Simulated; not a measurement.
# O6CdV2, PBE with spin-orbit coupling: a self-consistent calculation at fixed positions

Program: an electronic-structure code (development build), plane waves with its own PAW datasets. The cell matches entry 1527174 of the Crystallography Open Database, at 1.031 times its volume per atom.

## Input

Lengths are in Å, energies in eV and positions fractional. Keys for the starting density, mixing and convergence are left out.

```yaml
crystal:
  lattice:
    - [0.0, 3.604171, 0.0]
    - [4.72694, -1.802086, 0.0]
    - [2.641258, 0.0, -6.537349]
  atoms:
    - { symbol: O, position: [0.306, 0.612, 0.5623] }
    - { symbol: O, position: [0.694, 0.388, 0.4377] }
    - { symbol: Cd, position: [0.0, 0.0, 0.0] }
    - { symbol: V, position: [0.188, 0.376, 0.3603] }
    - { symbol: V, position: [0.812, 0.624, 0.6397] }
    - { symbol: O, position: [0.331, 0.662, 0.1265] }
    - { symbol: O, position: [0.669, 0.338, 0.8735] }
    - { symbol: O, position: [0.027, 0.054, 0.3024] }
    - { symbol: O, position: [0.973, 0.946, 0.6976] }
kpoints:
  mp_grid: { grid: [5, 4, 3], shift: [0.0, 0.5, 0.0] }
magnetization:
  noncollinear: true
  spin_orbit: true
scf:
  occupations: { method: fermi_dirac, width: 0.0257 }
hamiltonian:
  pseudopotentials: { kind: paw_fr }
  xc: pbe
basis:
  ecutwfc: 420
```

## Result

- Free energy: -17490.6503 eV per cell, -1943.4056 eV per atom (its zero depends on the PAW datasets)
- Energy extrapolated to zero smearing: -17490.6503 eV per cell
- Valence electrons: 82
- k-points at the start of the run: 30
- Spin: spinor wavefunctions, with every site's spin moment under 0.01 μB

Electrons near each atom are the smooth valence density's integral over a sphere (radii in Å: O 0.95, Cd 1.40, V 1.40). The spheres may overlap, only waves up to 11 Å⁻¹ are summed, and the values aren't ionic charges.

| Atom | Electrons |
|---|---|
| O 1 | 5.73 |
| O 2 | 5.73 |
| Cd 3 | 18.60 |
| V 4 | 14.00 |
| V 5 | 14.00 |
| O 6 | 5.67 |
| O 7 | 5.67 |
| O 8 | 5.66 |
| O 9 | 5.66 |

Long-wave Fourier components of the smooth valence density, as its integral over the cell times exp(-iG·r), in electrons:

| h k l | d, Å | Re | Im |
|---|---|---|---|
| 0 0 1 | 6.537 | -2.81 | 0.00 |
| 0 1 1 | 4.503 | 15.3 | 0.00 |
| 0 1 0 | 4.383 | -1.71 | 0.00 |
| 1 0 0 | 3.333 | 22.3 | 0.00 |
| 1 -1 0 | 3.333 | 22.3 | 0.00 |
| 0 1 2 | 3.273 | 30.5 | 0.00 |
| 0 0 2 | 3.269 | 9.92 | 0.00 |
| 1 0 1 | 3.157 | -9.23 | 0.00 |
| 1 -1 -1 | 3.157 | -9.23 | 0.00 |
| 0 1 -1 | 3.137 | 30.3 | 0.00 |
| 1 0 -1 | 2.812 | 21.0 | 0.00 |
| 1 -1 1 | 2.812 | 21.0 | 0.00 |
| 1 0 2 | 2.520 | 4.62 | 0.00 |
| 1 -1 -2 | 2.520 | 4.62 | 0.00 |

This state isn't known to be the ground state.
